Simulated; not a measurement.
# Ag2S4Fe2, a composed functional: a self-consistent calculation at fixed positions

Program: an electronic-structure code (development build), plane waves with its own PAW datasets. The cell is strained, with displaced atoms. It was generated, and needn't be a real material.

## Input

Lengths are in Å, energies in eV and positions fractional. Keys for the starting density, mixing and convergence are left out.

```yaml
crystal:
  lattice:
    - [-0.013598, 5.46042, 0.005434]
    - [5.510427, -0.013598, 0.030491]
    - [2.720671, 2.718468, -4.993308]
  atoms:
    - { symbol: Ag, position: [0.021025, 0.988066, 0.987553] }
    - { symbol: Ag, position: [0.724147, 0.23022, 0.526245] }
    - { symbol: S, position: [0.375592, 0.439075, 0.726798] }
    - { symbol: S, position: [0.578488, 0.132177, 0.254107] }
    - { symbol: S, position: [0.844845, 0.817216, 0.752246] }
    - { symbol: S, position: [0.191018, 0.64678, 0.231571] }
    - { symbol: Fe, position: [0.46062, 0.49809, 0.990287] }
    - { symbol: Fe, position: [0.252982, 0.740578, 0.496933] }
kpoints:
  mp_grid: { grid: [4, 4, 4], shift: [0.0, 0.0, 0.0] }
magnetization:
  spin_polarized: false
scf:
  occupations: { method: cold, width: 0.0111 }
  lower_state_search: "off"
hamiltonian:
  pseudopotentials: { kind: paw }
  xc:
    exchange: { pbe: { weight: 1.0, kappa: 1.245, mu: 0.1796 } }
    correlation: pbesol
basis:
  ecutwfc: 420
```

## Result

- Free energy: -27684.4673 eV per cell, -3460.5584 eV per atom (its zero depends on the PAW datasets)
- Energy extrapolated to zero smearing: -27684.4673 eV per cell
- Valence electrons: 94
- k-points at the start of the run: 36
- Spin: not polarised

Electrons near each atom are the smooth valence density's integral over a sphere (radii in Å: Ag 1.40, S 1.32, Fe 1.40). The spheres may overlap, only waves up to 11 Å⁻¹ are summed, and the values aren't ionic charges.

| Atom | Electrons |
|---|---|
| Ag 1 | 18.11 |
| Ag 2 | 18.17 |
| S 3 | 5.80 |
| S 4 | 5.41 |
| S 5 | 5.48 |
| S 6 | 5.66 |
| Fe 7 | 16.35 |
| Fe 8 | 16.32 |

Long-wave Fourier components of the smooth valence density, as its integral over the cell times exp(-iG·r), in electrons:

| h k l | d, Å | Re | Im |
|---|---|---|---|
| 0 0 1 | 5.011 | -0.03 | 4.47 |
| 0 1 0 | 4.851 | 1.33 | 1.61 |
| 0 1 1 | 4.806 | 1.80 | 1.83 |
| 1 0 0 | 4.799 | -3.33 | -4.98 |
| 1 0 1 | 4.791 | 0.95 | -5.52 |
| 1 -1 0 | 3.888 | -0.62 | 1.05 |
| 1 1 1 | 3.869 | -0.30 | 0.13 |
| 1 -1 1 | 3.081 | 46.8 | 9.65 |
| 1 1 0 | 3.076 | 48.2 | 16.1 |
| 1 -1 -1 | 3.062 | 47.8 | -10.4 |
| 1 1 2 | 3.049 | 48.3 | -4.15 |
| 0 1 -1 | 2.871 | -0.63 | 2.97 |
| 1 0 -1 | 2.852 | 7.15 | -5.91 |
| 1 0 2 | 2.847 | 4.52 | -1.93 |

This state isn't known to be the ground state.
